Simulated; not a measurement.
# Ru16Al15Zn, PBE: a self-consistent calculation at fixed positions

Program: an electronic-structure code (development build), plane waves with its own PAW datasets. The cell is a crystal's, with a point defect. It was generated, and needn't be a real material.

## Input

Lengths are in Å, energies in eV and positions fractional. Keys for the starting density, mixing and convergence are left out.

```yaml
crystal:
  lattice:
    - [11.915163, -0.000472, 0.00113]
    - [-0.000236, 5.951011, 0.002509]
    - [0.000565, 0.002509, 5.952816]
  atoms:
    - { symbol: Ru, position: [0.115298, 0.229468, 0.274942] }
    - { symbol: Ru, position: [0.120126, 0.243991, 0.758603] }
    - { symbol: Ru, position: [0.133169, 0.764254, 0.261735] }
    - { symbol: Ru, position: [0.108266, 0.751545, 0.757824] }
    - { symbol: Ru, position: [0.384379, 0.269543, 0.237513] }
    - { symbol: Ru, position: [0.370829, 0.241025, 0.755085] }
    - { symbol: Ru, position: [0.371538, 0.745656, 0.251957] }
    - { symbol: Ru, position: [0.377748, 0.741279, 0.749151] }
    - { symbol: Ru, position: [0.628686, 0.243395, 0.25069] }
    - { symbol: Ru, position: [0.620983, 0.252325, 0.744862] }
    - { symbol: Ru, position: [0.628884, 0.761451, 0.227288] }
    - { symbol: Ru, position: [0.618812, 0.752845, 0.739224] }
    - { symbol: Ru, position: [0.872696, 0.275703, 0.24502] }
    - { symbol: Ru, position: [0.879832, 0.236559, 0.749233] }
    - { symbol: Ru, position: [0.871005, 0.740578, 0.254812] }
    - { symbol: Ru, position: [0.879308, 0.746075, 0.738866] }
    - { symbol: Al, position: [0.000618, 0.995211, 0.996555] }
    - { symbol: Al, position: [0.97778, 0.004514, 0.494] }
    - { symbol: Al, position: [0.997641, 0.487456, 0.01897] }
    - { symbol: Al, position: [0.000197, 0.505688, 0.501026] }
    - { symbol: Al, position: [0.258271, 0.988323, 0.982044] }
    - { symbol: Al, position: [0.242654, 0.991531, 0.531687] }
    - { symbol: Al, position: [0.249228, 0.538446, 0.999327] }
    - { symbol: Al, position: [0.257887, 0.511494, 0.495215] }
    - { symbol: Al, position: [0.498986, 0.006036, 0.001778] }
    - { symbol: Al, position: [0.502524, 0.007542, 0.46465] }
    - { symbol: Al, position: [0.514101, 0.509147, 0.001867] }
    - { symbol: Al, position: [0.502362, 0.499616, 0.503169] }
    - { symbol: Al, position: [0.757544, 0.998233, 0.014968] }
    - { symbol: Zn, position: [0.743216, 0.991609, 0.536327] }
    - { symbol: Al, position: [0.749578, 0.518574, 0.994679] }
    - { symbol: Al, position: [0.751687, 0.493819, 0.48786] }
kpoints:
  mp_grid: { grid: [2, 3, 3], shift: [0.5, 0.5, 0.5] }
magnetization:
  spin_polarized: false
scf:
  occupations: { method: fermi_dirac }
  lower_state_search: "off"
hamiltonian:
  pseudopotentials: { kind: paw }
  xc: pbe
basis:
  ecutwfc: 420
```

## Result

- Free energy: -105456.6617 eV per cell, -3295.5207 eV per atom (its zero depends on the PAW datasets)
- Energy extrapolated to zero smearing: -105456.3057 eV per cell
- Valence electrons: 313
- k-points at the start of the run: 9
- Spin: not polarised

Electrons near each atom are the smooth valence density's integral over a sphere (radii in Å: Ru 1.40, Al 1.40, Zn 1.40). The spheres may overlap, only waves up to 11 Å⁻¹ are summed, and the values aren't ionic charges.

| Atom | Electrons |
|---|---|
| Ru 1 | 15.34 |
| Ru 2 | 15.36 |
| Ru 3 | 15.42 |
| Ru 4 | 15.49 |
| Ru 5 | 15.39 |
| Ru 6 | 15.38 |
| Ru 7 | 15.49 |
| Ru 8 | 15.50 |
| Ru 9 | 15.47 |
| Ru 10 | 15.40 |
| Ru 11 | 15.51 |
| Ru 12 | 15.45 |
| Ru 13 | 15.53 |
| Ru 14 | 15.46 |
| Ru 15 | 15.52 |
| Ru 16 | 15.50 |
| Al 17 | 2.81 |
| Al 18 | 2.93 |
| Al 19 | 2.77 |
| Al 20 | 2.83 |
| Al 21 | 2.76 |
| Al 22 | 2.76 |
| Al 23 | 2.71 |
| Al 24 | 2.68 |
| Al 25 | 2.78 |
| Al 26 | 2.74 |
| Al 27 | 2.83 |
| Al 28 | 2.75 |
| Al 29 | 2.73 |
| Zn 30 | 11.96 |
| Al 31 | 2.74 |
| Al 32 | 2.75 |

Long-wave Fourier components of the smooth valence density, as its integral over the cell times exp(-iG·r), in electrons:

| h k l | d, Å | Re | Im |
|---|---|---|---|
| 1 0 0 | 11.915 | 0.72 | 11.3 |
| 2 0 0 | 5.958 | -2.97 | 0.07 |
| 0 0 1 | 5.953 | -9.38 | 2.30 |
| 0 1 0 | 5.951 | 9.86 | 1.85 |
| 1 0 1 | 5.326 | -3.03 | -6.91 |
| 1 0 -1 | 5.325 | -2.53 | -10.0 |
| 1 -1 0 | 5.324 | 0.43 | 7.30 |
| 1 1 0 | 5.324 | 1.99 | 6.82 |
| 2 0 1 | 4.211 | 8.40 | 6.01 |
| 2 0 -1 | 4.211 | 7.91 | -2.35 |
| 2 -1 0 | 4.210 | -8.04 | -5.45 |
| 0 1 1 | 4.210 | -8.31 | 3.55 |
| 2 1 0 | 4.210 | -8.99 | -12.0 |
| 0 1 -1 | 4.207 | -8.52 | -5.12 |

This state isn't known to be the ground state.
